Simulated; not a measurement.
# Sr4Pd4In2, PBE: a self-consistent calculation at fixed positions

Program: an electronic-structure code (development build), plane waves with its own PAW datasets. The cell is strained, with displaced atoms. It was generated, and needn't be a real material.

## Input

Lengths are in Å, energies in eV and positions fractional. Keys for the starting density, mixing and convergence are left out.

```yaml
crystal:
  lattice:
    - [-0.13676, 6.283356, -0.03937]
    - [5.437093, -3.260502, 0.094431]
    - [1.896226, 0.008133, -8.23714]
  atoms:
    - { symbol: Sr, position: [0.453078, 0.716957, 0.651882] }
    - { symbol: Sr, position: [0.875454, 0.389189, 0.851064] }
    - { symbol: Sr, position: [0.461068, 0.267905, 0.36588] }
    - { symbol: Sr, position: [0.204555, 0.651533, 0.16437] }
    - { symbol: Pd, position: [0.282644, 0.261318, 0.994084] }
    - { symbol: Pd, position: [0.956576, 0.750889, 0.500798] }
    - { symbol: Pd, position: [0.738254, 0.786368, 0.001921] }
    - { symbol: Pd, position: [0.001812, 0.272889, 0.463754] }
    - { symbol: In, position: [0.200249, 0.052341, 0.70713] }
    - { symbol: In, position: [0.843195, 0.95325, 0.252706] }
kpoints:
  mp_grid: { grid: [4, 4, 2], shift: [0.0, 0.5, 0.0] }
magnetization:
  spin_polarized: false
scf:
  occupations: { method: gaussian, width: 0.1132 }
  lower_state_search: "off"
hamiltonian:
  pseudopotentials: { kind: paw }
  xc: pbe
basis:
  ecutwfc: 420
```

## Result

- Free energy: -53268.4290 eV per cell, -5326.8429 eV per atom (its zero depends on the PAW datasets)
- Energy extrapolated to zero smearing: -53268.4096 eV per cell
- Valence electrons: 138
- k-points at the start of the run: 16
- Spin: not polarised

Electrons near each atom are the smooth valence density's integral over a sphere (radii in Å: Sr 1.40, Pd 1.40, In 1.40). The spheres may overlap, only waves up to 11 Å⁻¹ are summed, and the values aren't ionic charges.

| Atom | Electrons |
|---|---|
| Sr 1 | 8.03 |
| Sr 2 | 8.01 |
| Sr 3 | 8.08 |
| Sr 4 | 8.05 |
| Pd 5 | 17.13 |
| Pd 6 | 17.28 |
| Pd 7 | 17.21 |
| Pd 8 | 17.22 |
| In 9 | 11.51 |
| In 10 | 11.64 |

Long-wave Fourier components of the smooth valence density, as its integral over the cell times exp(-iG·r), in electrons:

| h k l | d, Å | Re | Im |
|---|---|---|---|
| 0 0 1 | 8.262 | -4.19 | -3.61 |
| 1 -1 0 | 5.498 | 35.2 | 3.54 |
| 1 0 0 | 5.282 | 28.5 | -2.80 |
| 0 1 0 | 5.245 | 8.21 | 0.56 |
| 0 1 1 | 4.923 | -1.07 | -0.54 |
| 1 -1 -1 | 4.805 | 6.75 | 9.09 |
| 1 0 1 | 4.705 | -12.8 | -3.56 |
| 1 -1 1 | 4.379 | 26.3 | 2.29 |
| 1 0 -1 | 4.233 | -30.7 | 4.58 |
| 0 0 2 | 4.131 | 30.2 | 3.03 |
| 0 1 -1 | 4.058 | -2.93 | 2.03 |
| 0 1 2 | 3.640 | 12.2 | -6.92 |
| 1 -1 -2 | 3.474 | 17.5 | 0.66 |
| 1 0 2 | 3.455 | 2.67 | 11.6 |

This state isn't known to be the ground state.
